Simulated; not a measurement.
# NiKRe3, PBEsol with spin-orbit coupling: a self-consistent calculation at fixed positions

Program: an electronic-structure code (development build), plane waves with its own PAW datasets. The cell is a known structure type with other elements put in, at an estimated volume. It was generated, and needn't be a real material.

## Input

Lengths are in Å, energies in eV and positions fractional. Keys for the starting density, mixing and convergence are left out.

```yaml
crystal:
  lattice:
    - [4.171138, 0.0, 0.0]
    - [0.0, 4.171138, 0.0]
    - [0.0, 0.0, 4.171138]
  atoms:
    - { symbol: Ni, position: [0.0, 0.0, 0.0] }
    - { symbol: K, position: [0.5, 0.5, 0.5] }
    - { symbol: Re, position: [0.5, 0.0, 0.0] }
    - { symbol: Re, position: [0.0, 0.5, 0.0] }
    - { symbol: Re, position: [0.0, 0.0, 0.5] }
kpoints:
  mp_grid: { grid: [4, 4, 4], shift: [0.0, 0.0, 0.0] }
magnetization:
  noncollinear: true
  spin_orbit: true
scf:
  occupations: { method: fermi_dirac, width: 0.0634 }
hamiltonian:
  pseudopotentials: { kind: paw_fr }
  xc: pbesol
basis:
  ecutwfc: 420
```

## Result

- Free energy: -39597.5588 eV per cell, -7919.5118 eV per atom (its zero depends on the PAW datasets)
- Energy extrapolated to zero smearing: -39597.5131 eV per cell
- Valence electrons: 72
- k-points at the start of the run: 10
- Spin: spinor wavefunctions, with every site's spin moment under 0.01 μB

Electrons near each atom are the smooth valence density's integral over a sphere (radii in Å: Ni 1.38, K 1.40, Re 1.40). The spheres may overlap, only waves up to 11 Å⁻¹ are summed, and the values aren't ionic charges.

| Atom | Electrons |
|---|---|
| Ni 1 | 21.14 |
| K 2 | 8.36 |
| Re 3 | 14.20 |
| Re 4 | 14.20 |
| Re 5 | 14.20 |

Long-wave Fourier components of the smooth valence density, as its integral over the cell times exp(-iG·r), in electrons:

| h k l | d, Å | Re | Im |
|---|---|---|---|
| 0 0 1 | 4.171 | 19.7 | 0.00 |
| 0 1 0 | 4.171 | 19.7 | 0.00 |
| 1 0 0 | 4.171 | 19.7 | 0.00 |
| 0 1 1 | 2.949 | 10.4 | 0.00 |
| 0 1 -1 | 2.949 | 10.4 | 0.00 |
| 1 0 1 | 2.949 | 10.4 | 0.00 |
| 1 0 -1 | 2.949 | 10.4 | 0.00 |
| 1 1 0 | 2.949 | 10.4 | 0.00 |
| 1 -1 0 | 2.949 | 10.4 | 0.00 |
| 1 1 1 | 2.408 | -10.6 | 0.00 |
| 1 1 -1 | 2.408 | -10.6 | 0.00 |
| 1 -1 1 | 2.408 | -10.6 | 0.00 |
| 1 -1 -1 | 2.408 | -10.6 | 0.00 |
| 0 0 2 | 2.086 | 28.6 | 0.00 |

This state isn't known to be the ground state.
